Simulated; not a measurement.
# Pr6Si4, r2SCAN: a self-consistent calculation at fixed positions

Program: an electronic-structure code (development build), plane waves with its own PAW datasets. The system is an isolated atom, molecule or cluster in a periodic box.

## Input

Lengths are in Å, energies in eV and positions fractional. Keys for the starting density, mixing and convergence are left out.

```yaml
crystal:
  lattice:
    - [16.258754, 0.0, 0.0]
    - [0.0, 16.258754, 0.0]
    - [0.0, 0.0, 16.258754]
  atoms:
    - { symbol: Pr, position: [0.5, 0.37300727, 0.360467871] }
    - { symbol: Si, position: [0.37300727, 0.5, 0.430192084] }
    - { symbol: Si, position: [0.5, 0.5, 0.639448427] }
    - { symbol: Si, position: [0.5, 0.5, 0.5] }
    - { symbol: Si, position: [0.62699273, 0.5, 0.430192084] }
    - { symbol: Pr, position: [0.37300727, 0.37300727, 0.569724213] }
    - { symbol: Pr, position: [0.5, 0.62699273, 0.360467871] }
    - { symbol: Pr, position: [0.62699273, 0.37300727, 0.569724213] }
    - { symbol: Pr, position: [0.37300727, 0.62699273, 0.569724213] }
    - { symbol: Pr, position: [0.62699273, 0.62699273, 0.569724213] }
kpoints:
  mp_grid: { grid: [1, 1, 1], shift: [0.0, 0.0, 0.0] }
magnetization:
  spin_polarized: false
scf:
  occupations: { method: fermi_dirac, width: 0.0134 }
hamiltonian:
  pseudopotentials: { kind: paw }
  xc: r2scan
basis:
  ecutwfc: 500
```

## Result

- Free energy: -44228.9444 eV per cell, -4422.8944 eV per atom (its zero depends on the PAW datasets)
- Energy extrapolated to zero smearing: -44228.8902 eV per cell
- Valence electrons: 94
- k-points at the start of the run: 1
- Spin: not polarised

Electrons near each atom are the smooth valence density's integral over a sphere (radii in Å: Pr 1.40, Si 1.40). The spheres may overlap, only waves up to 11 Å⁻¹ are summed, and the values aren't ionic charges.

| Atom | Electrons |
|---|---|
| Pr 1 | 10.39 |
| Si 2 | 3.21 |
| Si 3 | 3.25 |
| Si 4 | 3.70 |
| Si 5 | 3.21 |
| Pr 6 | 10.39 |
| Pr 7 | 10.39 |
| Pr 8 | 10.39 |
| Pr 9 | 10.39 |
| Pr 10 | 10.39 |

Long-wave Fourier components of the smooth valence density, as its integral over the cell times exp(-iG·r), in electrons:

| h k l | d, Å | Re | Im |
|---|---|---|---|
| 0 0 1 | 16.259 | -75.0 | 1.52 |
| 0 1 0 | 16.259 | -68.3 | 0.00 |
| 1 0 0 | 16.259 | -73.4 | 0.00 |
| 0 1 1 | 11.497 | 54.4 | -0.98 |
| 0 1 -1 | 11.497 | 54.4 | 0.98 |
| 1 0 1 | 11.497 | 57.3 | 3.28 |
| 1 0 -1 | 11.497 | 57.3 | -3.28 |
| 1 1 0 | 11.497 | 53.3 | 0.00 |
| 1 -1 0 | 11.497 | 53.3 | 0.00 |
| 1 1 1 | 9.387 | -41.6 | -2.07 |
| 1 1 -1 | 9.387 | -41.6 | 2.07 |
| 1 -1 1 | 9.387 | -41.6 | -2.07 |
| 1 -1 -1 | 9.387 | -41.6 | 2.07 |
| 0 0 2 | 8.129 | 32.7 | -9.69 |

This state isn't known to be the ground state.
